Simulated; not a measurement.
# Zn3Se7, LDA: a self-consistent calculation at fixed positions

Program: an electronic-structure code (development build), plane waves with its own PAW datasets. The cell is a crystal's, with a point defect. It was generated, and needn't be a real material.

## Input

Lengths are in Å, energies in eV and positions fractional. Keys for the starting density, mixing and convergence are left out.

```yaml
crystal:
  lattice:
    - [5.838004, 0.0085, -0.003514]
    - [-0.065875, 5.834329, -0.002745]
    - [-0.077997, -0.078191, 5.82637]
  atoms:
    - { symbol: Zn, position: [0.006071, 0.494262, 0.503772] }
    - { symbol: Zn, position: [0.496675, 0.979319, 0.49119] }
    - { symbol: Zn, position: [0.503935, 0.516379, 0.004839] }
    - { symbol: Se, position: [0.390669, 0.368958, 0.381378] }
    - { symbol: Se, position: [0.629723, 0.60546, 0.627968] }
    - { symbol: Se, position: [0.88293, 0.106397, 0.621731] }
    - { symbol: Se, position: [0.610673, 0.895841, 0.105528] }
    - { symbol: Se, position: [0.096782, 0.89006, 0.401724] }
    - { symbol: Se, position: [0.377293, 0.12498, 0.884262] }
    - { symbol: Se, position: [0.891684, 0.394945, 0.112605] }
kpoints:
  mp_grid: { grid: [3, 3, 3], shift: [0.5, 0.0, 0.5] }
magnetization:
  spin_polarized: false
scf:
  occupations: { method: fermi_dirac }
  lower_state_search: "off"
hamiltonian:
  pseudopotentials: { kind: paw }
  xc: lda
total_charge: -2
basis:
  ecutwfc: 420
```

## Result

- Free energy: -47401.9974 eV per cell, -4740.1997 eV per atom (its zero depends on the PAW datasets)
- Energy extrapolated to zero smearing: -47401.9893 eV per cell
- Valence electrons: 150
- k-points at the start of the run: 14
- Spin: not polarised

Electrons near each atom are the smooth valence density's integral over a sphere (radii in Å: Zn 1.40, Se 1.40). The spheres may overlap, only waves up to 11 Å⁻¹ are summed, and the values aren't ionic charges.

| Atom | Electrons |
|---|---|
| Zn 1 | 11.65 |
| Zn 2 | 11.81 |
| Zn 3 | 11.71 |
| Se 4 | 15.27 |
| Se 5 | 15.31 |
| Se 6 | 15.37 |
| Se 7 | 15.26 |
| Se 8 | 15.35 |
| Se 9 | 15.26 |
| Se 10 | 15.14 |

Long-wave Fourier components of the smooth valence density, as its integral over the cell times exp(-iG·r), in electrons:

| h k l | d, Å | Re | Im |
|---|---|---|---|
| 1 0 0 | 5.837 | -19.1 | 10.6 |
| 0 1 0 | 5.834 | 0.65 | -9.56 |
| 0 0 1 | 5.826 | -20.0 | -7.10 |
| 1 0 -1 | 4.153 | -12.6 | 10.8 |
| 0 1 -1 | 4.151 | -8.46 | -12.0 |
| 1 -1 0 | 4.147 | 5.31 | -1.47 |
| 1 1 0 | 4.106 | -10.7 | -12.6 |
| 1 0 1 | 4.095 | -24.7 | 1.40 |
| 0 1 1 | 4.094 | -0.46 | -0.17 |
| 1 1 -1 | 3.388 | -21.4 | -12.7 |
| 1 -1 -1 | 3.379 | -4.99 | -6.81 |
| 1 -1 1 | 3.378 | -4.19 | 11.5 |
| 1 1 1 | 3.325 | -3.37 | -7.04 |
| 2 0 0 | 2.919 | 35.7 | 10.4 |

This state isn't known to be the ground state.
